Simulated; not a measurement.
# MnCrFe, PBE: a self-consistent calculation at fixed positions

Program: an electronic-structure code (development build), plane waves with its own PAW datasets. The cell is a known structure type with other elements put in, at an estimated volume, with no exact symmetry. It was generated, and needn't be a real material.

## Input

Lengths are in Å, energies in eV and positions fractional. Keys for the starting density, mixing and convergence are left out.

```yaml
crystal:
  lattice:
    - [2.7117705, -0.11051688, 0.06315747]
    - [-1.37835781, 2.40074871, -0.04560654]
    - [-0.1991338, -0.06461339, 6.41657626]
  atoms:
    - { symbol: Mn, position: [0.985147917, 0.98813193, 0.999785409], spin: 2.66, spin_axis: [0.0, 0.0, 1.0] }
    - { symbol: Cr, position: [0.348720949, 0.654683093, 0.334604086], spin: 1.77, spin_axis: [0.86603, 0.0, -0.5] }
    - { symbol: Fe, position: [0.673445887, 0.324097585, 0.669647095], spin: 2.36, spin_axis: [-0.86603, 0.0, -0.5] }
kpoints:
  mp_grid: { grid: [8, 8, 3], shift: [0.0, 0.0, 0.0] }
magnetization:
  noncollinear: true
  spin_orbit: false
scf:
  occupations: { method: fermi_dirac }
hamiltonian:
  pseudopotentials: { kind: paw }
  xc: pbe
basis:
  ecutwfc: 420
```

## Result

The moments were held by a constraint that the input above leaves out: spin_locking {"lock_directions": true}.

- Free energy: -11755.8960 eV per cell, -3918.6320 eV per atom (its zero depends on the PAW datasets)
- Energy extrapolated to zero smearing: -11755.8112 eV per cell
- Valence electrons: 45
- k-points at the start of the run: 98
- Spin: spinor wavefunctions
- Total spin moment of the cell: about (-1.0, 0.0, 1.0) μB

Electrons near each atom are the smooth valence density's integral over a sphere (radii in Å: Mn 1.40, Cr 1.40, Fe 1.40). The spheres may overlap, only waves up to 11 Å⁻¹ are summed, and the values aren't ionic charges. The spin moments are the program's own, under a smooth weight round each atom that overlaps its neighbours', so an atom can show some of a neighbour's spin and they needn't add up to the total.

| Atom | Electrons | Spin moment (x, y, z), μB |
|---|---|---|
| Mn 1 | 14.54 | 0.00, 0.00, 2.46 |
| Cr 2 | 13.44 | 0.84, 0.00, -0.48 |
| Fe 3 | 15.61 | -1.89, 0.00, -1.08 |

Long-wave Fourier components of the smooth valence density, as its integral over the cell times exp(-iG·r), in electrons:

| h k l | d, Å | Re | Im |
|---|---|---|---|
| 0 0 1 | 6.419 | 0.15 | 1.98 |
| 0 0 2 | 3.209 | -0.25 | -1.46 |
| 1 -1 0 | 2.400 | 0.40 | -0.41 |
| 0 1 0 | 2.342 | -0.02 | -1.60 |
| 1 0 0 | 2.297 | -0.29 | 3.05 |
| 1 -1 1 | 2.249 | 24.8 | -2.26 |
| 1 -1 -1 | 2.247 | -0.32 | 2.86 |
| 0 1 -1 | 2.212 | -0.08 | 1.60 |
| 0 1 1 | 2.189 | 24.3 | 1.46 |
| 1 0 -1 | 2.173 | 24.1 | -0.11 |
| 1 0 1 | 2.152 | 0.16 | -0.25 |
| 0 0 3 | 2.140 | 23.9 | -0.64 |
| 1 -1 2 | 1.923 | 0.04 | 2.83 |
| 1 -1 -2 | 1.921 | 21.3 | -1.36 |
